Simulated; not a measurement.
# Pb2F2Cu2, r2SCAN: a self-consistent calculation at fixed positions

Program: an electronic-structure code (development build), plane waves with its own PAW datasets. The cell is a known structure type with other elements put in, at an estimated volume. It was generated, and needn't be a real material.

## Input

Lengths are in Å, energies in eV and positions fractional. Keys for the starting density, mixing and convergence are left out.

```yaml
crystal:
  lattice:
    - [3.84642524, 0.0, 0.0]
    - [0.0, 3.84642524, 0.0]
    - [0.0, 0.0, 6.77293113]
  atoms:
    - { symbol: Pb, position: [0.0, 0.5, 0.2] }
    - { symbol: Pb, position: [0.5, 0.0, 0.8] }
    - { symbol: F, position: [0.0, 0.0, 0.0] }
    - { symbol: F, position: [0.5, 0.5, 0.0] }
    - { symbol: Cu, position: [0.0, 0.5, 0.65] }
    - { symbol: Cu, position: [0.5, 0.0, 0.35] }
kpoints:
  mp_grid: { grid: [5, 5, 3], shift: [0.0, 0.0, 0.0] }
magnetization:
  spin_polarized: false
scf:
  occupations: { method: fermi_dirac, width: 0.0116 }
  lower_state_search: "off"
hamiltonian:
  pseudopotentials: { kind: paw }
  xc: r2scan
basis:
  ecutwfc: 500
```

## Result

- Free energy: -38720.9281 eV per cell, -6453.4880 eV per atom (its zero depends on the PAW datasets)
- Energy extrapolated to zero smearing: -38720.9277 eV per cell
- Valence electrons: 80
- k-points at the start of the run: 12
- Spin: not polarised

Electrons near each atom are the smooth valence density's integral over a sphere (radii in Å: Pb 1.40, F 0.96, Cu 1.40). The spheres may overlap, only waves up to 11 Å⁻¹ are summed, and the values aren't ionic charges.

| Atom | Electrons |
|---|---|
| Pb 1 | 11.97 |
| Pb 2 | 11.97 |
| F 3 | 6.78 |
| F 4 | 6.78 |
| Cu 5 | 18.26 |
| Cu 6 | 18.26 |

Long-wave Fourier components of the smooth valence density, as its integral over the cell times exp(-iG·r), in electrons:

| h k l | d, Å | Re | Im |
|---|---|---|---|
| 0 0 1 | 6.773 | -0.36 | 0.00 |
| 0 0 2 | 3.386 | -11.7 | 0.00 |
| 0 1 1 | 3.345 | 0.00 | -8.98 |
| 0 1 -1 | 3.345 | 0.00 | 8.98 |
| 1 0 1 | 3.345 | 0.00 | 8.98 |
| 1 0 -1 | 3.345 | 0.00 | -8.98 |
| 1 1 0 | 2.720 | -30.8 | 0.00 |
| 1 -1 0 | 2.720 | -30.8 | 0.00 |
| 0 1 2 | 2.542 | 0.00 | 32.8 |
| 0 1 -2 | 2.542 | 0.00 | -32.8 |
| 1 0 2 | 2.542 | 0.00 | -32.8 |
| 1 0 -2 | 2.542 | 0.00 | 32.8 |
| 1 1 1 | 2.524 | 21.8 | 0.00 |
| 1 1 -1 | 2.524 | 21.8 | 0.00 |

This state isn't known to be the ground state.
